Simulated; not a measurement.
# Ge2UCo2, r2SCAN +U: a self-consistent calculation at fixed positions

Program: an electronic-structure code (development build), plane waves with its own PAW datasets. The cell matches entry 1540087 of the Crystallography Open Database, at 1.007 times its volume per atom.

## Input

Lengths are in Å, energies in eV and positions fractional. Keys for the starting density, mixing and convergence are left out.

```yaml
crystal:
  lattice:
    - [-2.00893689, 2.00893689, 4.93312298]
    - [2.00893689, -2.00893689, 4.93312298]
    - [2.00893689, 2.00893689, -4.93312298]
  atoms:
    - { symbol: Ge, position: [0.376, 0.376, 0.0], spin: 0.0 }
    - { symbol: Ge, position: [0.624, 0.624, 0.0], spin: 0.0 }
    - { symbol: U, position: [0.0, 0.0, 0.0], spin: 2.0 }
    - { symbol: Co, position: [0.75, 0.25, 0.5], spin: 3.0 }
    - { symbol: Co, position: [0.25, 0.75, 0.5], spin: 3.0 }
kpoints:
  mp_grid: { grid: [5, 5, 6], shift: [0.5, 0.5, 0.5] }
magnetization:
  spin_polarized: true
scf:
  occupations: { method: fermi_dirac }
hamiltonian:
  pseudopotentials: { kind: paw }
  xc: r2scan
  hubbard:
    projectors: all-electron-ortho-atomic
    sites: [{ species: U, l: f, u_eff: 4.28 }]
basis:
  ecutwfc: 500
```

## Result

- Free energy: -32968.6127 eV per cell, -6593.7225 eV per atom (its zero depends on the PAW datasets)
- Energy extrapolated to zero smearing: -32968.5534 eV per cell
- Valence electrons: 76
- k-points at the start of the run: 45
- Spin: collinear
- Total spin moment of the cell: about 0.8 μB

Electrons near each atom are the smooth valence density's integral over a sphere (radii in Å: Ge 1.40, U 1.40, Co 1.39). The spheres may overlap, only waves up to 11 Å⁻¹ are summed, and the values aren't ionic charges. The spin moments are the program's own, from other spheres that don't overlap.

| Atom | Electrons | Spin moment, μB |
|---|---|---|
| Ge 1 | 13.44 | 0.00 |
| Ge 2 | 13.44 | 0.00 |
| U 3 | 10.99 | 2.67 |
| Co 4 | 16.81 | -1.16 |
| Co 5 | 16.81 | -1.16 |

Eigenvalues of the Hubbard occupation matrices (spin up; spin down):

- U 3 5f: 0.02 0.02 0.02 0.02 0.89 0.94 0.94; 0.01 0.01 0.01 0.01 0.01 0.01 0.02

Long-wave Fourier components of the smooth valence density, as the integral over the cell of the density times exp(-iG·r), in electrons:

| h k l | d, Å | Re | Im |
|---|---|---|---|
| 1 1 -1 | 4.933 | -20.3 | 0.00 |
| 0 1 0 | 3.721 | -7.95 | 0.00 |
| 0 1 -1 | 3.721 | -7.95 | 0.00 |
| 1 0 0 | 3.721 | -7.95 | 0.00 |
| 1 0 -1 | 3.721 | -7.95 | 0.00 |
| 0 0 1 | 2.841 | -0.74 | 0.00 |
| 1 -1 0 | 2.841 | -0.74 | 0.00 |
| 1 2 -2 | 2.545 | 16.2 | 0.00 |
| 1 2 -1 | 2.545 | 16.2 | 0.00 |
| 2 1 -2 | 2.545 | 16.2 | 0.00 |
| 2 1 -1 | 2.545 | 16.2 | 0.00 |
| 2 2 -2 | 2.467 | 9.00 | 0.00 |
| 0 2 -1 | 2.462 | 26.5 | 0.00 |
| 1 1 0 | 2.462 | 26.4 | 0.00 |

This state isn't known to be the ground state. An open f shell has many self-consistent states, and a run often ends in a higher one.
